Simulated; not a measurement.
# Y2Ge2K2S8Se, r2SCAN: a self-consistent calculation at fixed positions

Program: an electronic-structure code (development build), plane waves with its own PAW datasets. The cell is a crystal's, with a point defect. It was generated, and needn't be a real material.

## Input

Lengths are in Å, energies in eV and positions fractional. Keys for the starting density, mixing and convergence are left out.

```yaml
crystal:
  lattice:
    - [6.52885, 0.01494, -0.005583]
    - [0.015435, 6.742199, 0.025262]
    - [-2.720281, 0.024935, 8.289095]
  atoms:
    - { symbol: "Y", position: [0.242268, 0.493945, 0.56015] }
    - { symbol: "Y", position: [0.784588, 0.96881, 0.460269] }
    - { symbol: Ge, position: [0.774253, 0.512593, 0.668027] }
    - { symbol: Ge, position: [0.226921, 0.021986, 0.319614] }
    - { symbol: K, position: [0.272512, 0.495581, 0.062604] }
    - { symbol: K, position: [0.734121, 0.989527, 0.934687] }
    - { symbol: S, position: [0.586542, 0.525311, 0.837247] }
    - { symbol: S, position: [0.436618, 0.019188, 0.165678] }
    - { symbol: S, position: [0.020323, 0.759297, 0.715817] }
    - { symbol: S, position: [0.981517, 0.260076, 0.282671] }
    - { symbol: S, position: [0.984763, 0.238511, 0.701546] }
    - { symbol: S, position: [0.014132, 0.736893, 0.298123] }
    - { symbol: S, position: [0.566231, 0.5787, 0.423325] }
    - { symbol: S, position: [0.435658, 0.076315, 0.578332] }
    - { symbol: Se, position: [0.803199, 0.54909, 0.098154] }
kpoints:
  mp_grid: { grid: [3, 3, 2], shift: [0.0, 0.5, 0.0] }
magnetization:
  spin_polarized: false
scf:
  occupations: { method: fermi_dirac }
  lower_state_search: "off"
hamiltonian:
  pseudopotentials: { kind: paw }
  xc: r2scan
basis:
  ecutwfc: 500
```

## Result

- Free energy: -32151.9474 eV per cell, -2143.4632 eV per atom (its zero depends on the PAW datasets)
- Energy extrapolated to zero smearing: -32151.9381 eV per cell
- Valence electrons: 132
- k-points at the start of the run: 10
- Spin: not polarised

Electrons near each atom are the smooth valence density's integral over a sphere (radii in Å: Y 1.40, Ge 1.40, K 1.40, S 1.32, Se 1.40). The spheres may overlap, only waves up to 11 Å⁻¹ are summed, and the values aren't ionic charges.

| Atom | Electrons |
|---|---|
| Y 1 | 8.72 |
| Y 2 | 8.73 |
| Ge 3 | 13.43 |
| Ge 4 | 13.31 |
| K 5 | 7.82 |
| K 6 | 7.82 |
| S 7 | 5.53 |
| S 8 | 5.36 |
| S 9 | 5.42 |
| S 10 | 5.44 |
| S 11 | 5.38 |
| S 12 | 5.53 |
| S 13 | 5.43 |
| S 14 | 5.36 |
| Se 15 | 15.26 |

Long-wave Fourier components of the smooth valence density, as its integral over the cell times exp(-iG·r), in electrons:

| h k l | d, Å | Re | Im |
|---|---|---|---|
| 0 0 1 | 8.287 | -12.6 | -7.94 |
| 0 1 0 | 6.742 | -14.1 | 5.64 |
| 1 0 0 | 6.202 | 10.7 | 14.1 |
| 1 0 -1 | 5.934 | 13.0 | 12.9 |
| 0 1 1 | 5.249 | -9.23 | -13.0 |
| 0 1 -1 | 5.211 | -11.3 | 18.4 |
| 1 1 0 | 4.580 | -12.3 | -12.3 |
| 1 -1 0 | 4.549 | 5.76 | -14.9 |
| 1 1 -1 | 4.457 | 3.82 | -5.09 |
| 1 -1 -1 | 4.452 | 3.49 | -0.68 |
| 1 0 1 | 4.355 | -17.2 | 7.12 |
| 0 0 2 | 4.143 | -1.57 | -14.6 |
| 1 0 -2 | 4.085 | -20.7 | 9.27 |
| 1 1 1 | 3.672 | -11.9 | 5.43 |

This state isn't known to be the ground state.
